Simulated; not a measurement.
# N2Ti2Br2, a composed functional: a self-consistent calculation at fixed positions

Program: an electronic-structure code (development build), plane waves with its own PAW datasets. The cell is a known structure type with other elements put in, at an estimated volume. It was generated, and needn't be a real material.

## Input

Lengths are in Å, energies in eV and positions fractional. Keys for the starting density, mixing and convergence are left out.

```yaml
crystal:
  lattice:
    - [3.645424, 0.0, 0.0]
    - [0.0, 3.251374, 0.0]
    - [0.0, 0.0, 8.283373]
  atoms:
    - { symbol: "N", position: [0.0, 0.0, 0.97] }
    - { symbol: "N", position: [0.5, 0.5, 0.03] }
    - { symbol: Ti, position: [0.0, 0.5, 0.08], spin: 1.0 }
    - { symbol: Ti, position: [0.5, 0.0, 0.92], spin: 1.0 }
    - { symbol: Br, position: [0.0, 0.0, 0.315] }
    - { symbol: Br, position: [0.5, 0.5, 0.685] }
kpoints:
  mp_grid: { grid: [3, 3, 1], shift: [0, 0, 0] }
magnetization:
  spin_polarized: true
scf:
  occupations: { method: fermi_dirac, width: 0.0191 }
hamiltonian:
  pseudopotentials: { kind: paw }
  xc: { preset: r2scan0, exx: 0.158 }
basis:
  ecutwfc: 500
```

## Result

The hybrid ran on the mesh above. Its free energy and density were then corrected to a 5×6×2 mesh, by adding the change that an r2SCAN run showed between the two meshes.

- Free energy: -11369.5325 eV per cell, -1894.9221 eV per atom (its zero depends on the PAW datasets)
- Valence electrons: 48
- k-points at the start of the run: 4
- Spin: collinear, with every site's spin moment under 0.01 μB

Electrons near each atom are the smooth valence density's integral over a sphere (radii in Å: N 1.02, Ti 1.40, Br 1.40). The spheres may overlap, only waves up to 11 Å⁻¹ are summed, and the values aren't ionic charges.

| Atom | Electrons |
|---|---|
| N 1 | 5.38 |
| N 2 | 5.38 |
| Ti 3 | 12.49 |
| Ti 4 | 12.49 |
| Br 5 | 6.21 |
| Br 6 | 6.21 |

Long-wave Fourier components of the smooth valence density, as its integral over the cell times exp(-iG·r), in electrons:

| h k l | d, Å | Re | Im |
|---|---|---|---|
| 0 0 1 | 8.283 | 23.7 | 0.00 |
| 0 0 2 | 4.142 | 11.2 | 0.00 |
| 1 0 1 | 3.337 | 0.00 | -12.3 |
| 1 0 -1 | 3.337 | 0.00 | 12.3 |
| 0 1 1 | 3.027 | 0.00 | 2.85 |
| 0 1 -1 | 3.027 | 0.00 | -2.85 |
| 0 0 3 | 2.761 | 11.1 | 0.00 |
| 1 0 2 | 2.736 | 0.00 | -5.55 |
| 1 0 -2 | 2.736 | 0.00 | 5.55 |
| 0 1 2 | 2.558 | 0.00 | 15.7 |
| 0 1 -2 | 2.558 | 0.00 | -15.7 |
| 1 1 0 | 2.426 | -2.65 | 0.00 |
| 1 -1 0 | 2.426 | -2.65 | 0.00 |
| 1 1 1 | 2.329 | -5.77 | 0.00 |

This state isn't known to be the ground state. A hybrid can settle in a wrong state on a partly filled d or f shell, so these values are doubtful.
